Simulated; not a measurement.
# Mg4Se4SSr, PBE: a self-consistent calculation at fixed positions

Program: an electronic-structure code (development build), plane waves with its own PAW datasets. The cell is a stack of two films. It was generated, and needn't be a real material.

## Input

Lengths are in Å, energies in eV and positions fractional. Keys for the starting density, mixing and convergence are left out.

```yaml
crystal:
  lattice:
    - [3.925925, 0.098119, -0.067943]
    - [1.877989, -3.378303, 0.012927]
    - [-0.274516, -0.218801, 15.660977]
  atoms:
    - { symbol: Mg, position: [0.830545, 0.289924, 0.151836] }
    - { symbol: Mg, position: [0.193959, 0.690998, 0.328855] }
    - { symbol: Mg, position: [0.515727, 0.958274, 0.509819] }
    - { symbol: Mg, position: [0.845182, 0.320579, 0.687052] }
    - { symbol: Se, position: [0.178557, 0.601765, 0.065227] }
    - { symbol: Se, position: [0.583269, 0.975694, 0.235122] }
    - { symbol: Se, position: [0.743828, 0.239414, 0.426974] }
    - { symbol: Se, position: [0.17948, 0.581083, 0.624373] }
    - { symbol: S, position: [0.828275, 0.91719, 0.804839] }
    - { symbol: Sr, position: [0.445608, 0.583349, 0.920061] }
kpoints:
  mp_grid: { grid: [5, 5, 2], shift: [0.0, 0.5, 0.5] }
magnetization:
  spin_polarized: false
scf:
  occupations: { method: fermi_dirac }
  lower_state_search: "off"
hamiltonian:
  pseudopotentials: { kind: paw }
  xc: pbe
basis:
  ecutwfc: 420
```

## Result

- Free energy: -34027.4763 eV per cell, -3402.7476 eV per atom (its zero depends on the PAW datasets)
- Energy extrapolated to zero smearing: -34027.4762 eV per cell
- Valence electrons: 120
- k-points at the start of the run: 25
- Spin: not polarised

Electrons near each atom are the smooth valence density's integral over a sphere (radii in Å: Mg 1.40, Se 1.40, S 1.32, Sr 1.40). The spheres may overlap, only waves up to 11 Å⁻¹ are summed, and the values aren't ionic charges.

| Atom | Electrons |
|---|---|
| Mg 1 | 9.19 |
| Mg 2 | 9.03 |
| Mg 3 | 9.15 |
| Mg 4 | 9.27 |
| Se 5 | 15.27 |
| Se 6 | 15.28 |
| Se 7 | 15.33 |
| Se 8 | 15.28 |
| S 9 | 5.40 |
| Sr 10 | 8.22 |

Long-wave Fourier components of the smooth valence density, as its integral over the cell times exp(-iG·r), in electrons:

| h k l | d, Å | Re | Im |
|---|---|---|---|
| 0 0 1 | 15.650 | -11.5 | -14.7 |
| 0 0 2 | 7.825 | -0.31 | -14.9 |
| 0 0 3 | 5.217 | 4.01 | -2.01 |
| 0 0 4 | 3.912 | -8.58 | 9.05 |
| 1 0 0 | 3.477 | -1.09 | 4.06 |
| 1 0 -1 | 3.425 | -2.75 | -18.2 |
| 0 1 0 | 3.423 | -9.75 | 2.07 |
| 1 0 1 | 3.363 | 9.35 | 0.30 |
| 0 1 1 | 3.363 | -10.9 | -4.33 |
| 1 1 0 | 3.333 | 16.2 | 23.3 |
| 0 1 -1 | 3.326 | -8.61 | 22.7 |
| 1 1 -1 | 3.270 | -3.84 | -1.31 |
| 1 1 1 | 3.249 | 5.56 | 1.59 |
| 1 0 -2 | 3.229 | 6.91 | 2.81 |

This state isn't known to be the ground state.
